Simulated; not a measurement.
# Co4N2, PBE with spin-orbit coupling: a self-consistent calculation at fixed positions

Program: an electronic-structure code (development build), plane waves with its own PAW datasets. The cell matches entry 1528414 of the Crystallography Open Database, at 1.000 times its volume per atom.

## Input

Lengths are in Å, energies in eV and positions fractional. Keys for the starting density, mixing and convergence are left out.

```yaml
crystal:
  lattice:
    - [2.853086, 0.0, 0.0]
    - [0.0, 4.604932, 0.0]
    - [0.0, 0.0, 4.34367]
  atoms:
    - { symbol: Co, position: [0.0, 0.325, 0.261], spin: 3, spin_axis: [0.13394, -0.55717, -0.81953] }
    - { symbol: Co, position: [0.5, 0.175, 0.761], spin: 3, spin_axis: [0.90801, 0.23218, -0.34872] }
    - { symbol: Co, position: [0.0, 0.675, 0.739], spin: 3, spin_axis: [0.90282, -0.26937, 0.33518] }
    - { symbol: Co, position: [0.5, 0.825, 0.239], spin: 3, spin_axis: [-0.45377, -0.13006, 0.88158] }
    - { symbol: "N", position: [0.0, 0.0, 0.0] }
    - { symbol: "N", position: [0.5, 0.5, 0.5] }
kpoints:
  mp_grid: { grid: [6, 4, 4], shift: [0.5, 0.5, 0.0] }
magnetization:
  noncollinear: true
  spin_orbit: true
scf:
  occupations: { method: cold, width: 0.0603 }
hamiltonian:
  pseudopotentials: { kind: paw_fr }
  xc: pbe
basis:
  ecutwfc: 420
```

## Result

- Free energy: -21273.0033 eV per cell, -3545.5006 eV per atom (its zero depends on the PAW datasets)
- Energy extrapolated to zero smearing: -21273.0032 eV per cell
- Valence electrons: 78
- k-points at the start of the run: 96
- Spin: spinor wavefunctions
- Total spin moment of the cell: about (0.1, 0.0, 0.1) μB

Electrons near each atom are the smooth valence density's integral over a sphere (radii in Å: Co 1.39, N 1.02). The spheres may overlap, only waves up to 11 Å⁻¹ are summed, and the values aren't ionic charges. The spin moments are the program's own, under a smooth weight round each atom that overlaps its neighbours', so an atom can show some of a neighbour's spin and they needn't add up to the total.

| Atom | Electrons | Spin moment (x, y, z), μB |
|---|---|---|
| Co 1 | 17.39 | 0.01, 0.01, 0.03 |
| Co 2 | 17.39 | 0.02, 0.01, 0.03 |
| Co 3 | 17.39 | 0.01, 0.01, 0.03 |
| Co 4 | 17.39 | 0.01, 0.01, 0.03 |
| N 5 | 5.09 | 0.00, 0.00, 0.01 |
| N 6 | 5.09 | 0.00, 0.00, 0.01 |

Long-wave Fourier components of the smooth valence density, as its integral over the cell times exp(-iG·r), in electrons:

| h k l | d, Å | Re | Im |
|---|---|---|---|
| 0 1 1 | 3.160 | 8.34 | 0.00 |
| 0 1 -1 | 3.160 | 8.34 | 0.00 |
| 1 1 0 | 2.425 | -14.8 | 0.00 |
| 1 -1 0 | 2.425 | -14.8 | 0.00 |
| 1 0 1 | 2.385 | 2.23 | 0.00 |
| 1 0 -1 | 2.385 | 2.23 | 0.00 |
| 0 2 0 | 2.303 | -20.1 | 0.00 |
| 0 0 2 | 2.172 | -35.9 | 0.00 |
| 1 1 1 | 2.118 | -35.7 | 0.00 |
| 1 1 -1 | 2.118 | 35.7 | 0.00 |
| 1 -1 1 | 2.118 | 35.7 | 0.00 |
| 1 -1 -1 | 2.118 | -35.7 | 0.00 |
| 0 2 1 | 2.034 | 31.3 | 0.00 |
| 0 2 -1 | 2.034 | -31.3 | 0.00 |

This state isn't known to be the ground state.
